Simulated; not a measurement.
# Cu4HoLi, r2SCAN: a self-consistent calculation at fixed positions

Program: an electronic-structure code (development build), plane waves with its own PAW datasets. The cell is a known structure type with other elements put in, at an estimated volume. It was generated, and needn't be a real material.

## Input

Lengths are in Å, energies in eV and positions fractional. Keys for the starting density, mixing and convergence are left out.

```yaml
crystal:
  lattice:
    - [0.0, 3.522457, 3.522457]
    - [3.522457, 0.0, 3.522457]
    - [3.522457, 3.522457, 0.0]
  atoms:
    - { symbol: Cu, position: [0.625, 0.625, 0.625] }
    - { symbol: Cu, position: [0.125, 0.625, 0.625] }
    - { symbol: Cu, position: [0.625, 0.625, 0.125] }
    - { symbol: Cu, position: [0.625, 0.125, 0.625] }
    - { symbol: Ho, position: [0.0, 0.0, 0.0] }
    - { symbol: Li, position: [0.25, 0.25, 0.25] }
kpoints:
  mp_grid: { grid: [5, 5, 5], shift: [0.0, 0.0, 0.0] }
magnetization:
  spin_polarized: false
scf:
  occupations: { method: methfessel_paxton, width: 0.0195 }
hamiltonian:
  pseudopotentials: { kind: paw }
  xc: r2scan
basis:
  ecutwfc: 500
```

## Result

- Free energy: -38058.6607 eV per cell, -6343.1101 eV per atom (its zero depends on the PAW datasets)
- Energy extrapolated to zero smearing: -38058.6610 eV per cell
- Valence electrons: 100
- k-points at the start of the run: 63 (the crystal's symmetry wasn't imposed)
- Spin: not polarised

Electrons near each atom are the smooth valence density's integral over a sphere (radii in Å: Cu 1.40, Ho 1.40, Li 1.40). The spheres may overlap, only waves up to 11 Å⁻¹ are summed, and the values aren't ionic charges.

| Atom | Electrons |
|---|---|
| Cu 1 | 18.78 |
| Cu 2 | 18.78 |
| Cu 3 | 18.78 |
| Cu 4 | 18.78 |
| Ho 5 | 18.84 |
| Li 6 | 2.63 |

Long-wave Fourier components of the smooth valence density, as its integral over the cell times exp(-iG·r), in electrons:

| h k l | d, Å | Re | Im |
|---|---|---|---|
| 0 0 1 | 4.067 | -6.99 | 20.9 |
| 0 1 0 | 4.067 | -6.99 | 20.9 |
| 1 0 0 | 4.067 | -6.99 | 20.9 |
| 1 1 1 | 4.067 | -6.99 | -20.9 |
| 0 1 1 | 3.522 | 12.9 | 0.00 |
| 1 0 1 | 3.522 | 12.9 | 0.00 |
| 1 1 0 | 3.522 | 12.9 | 0.00 |
| 0 1 -1 | 2.491 | 13.4 | 0.00 |
| 1 0 -1 | 2.491 | 13.4 | 0.00 |
| 1 1 2 | 2.491 | 13.4 | 0.00 |
| 1 2 1 | 2.491 | 13.4 | 0.00 |
| 1 -1 0 | 2.491 | 13.4 | 0.00 |
| 2 1 1 | 2.491 | 13.4 | 0.00 |
| 0 1 2 | 2.124 | 26.9 | 18.3 |

This state isn't known to be the ground state.
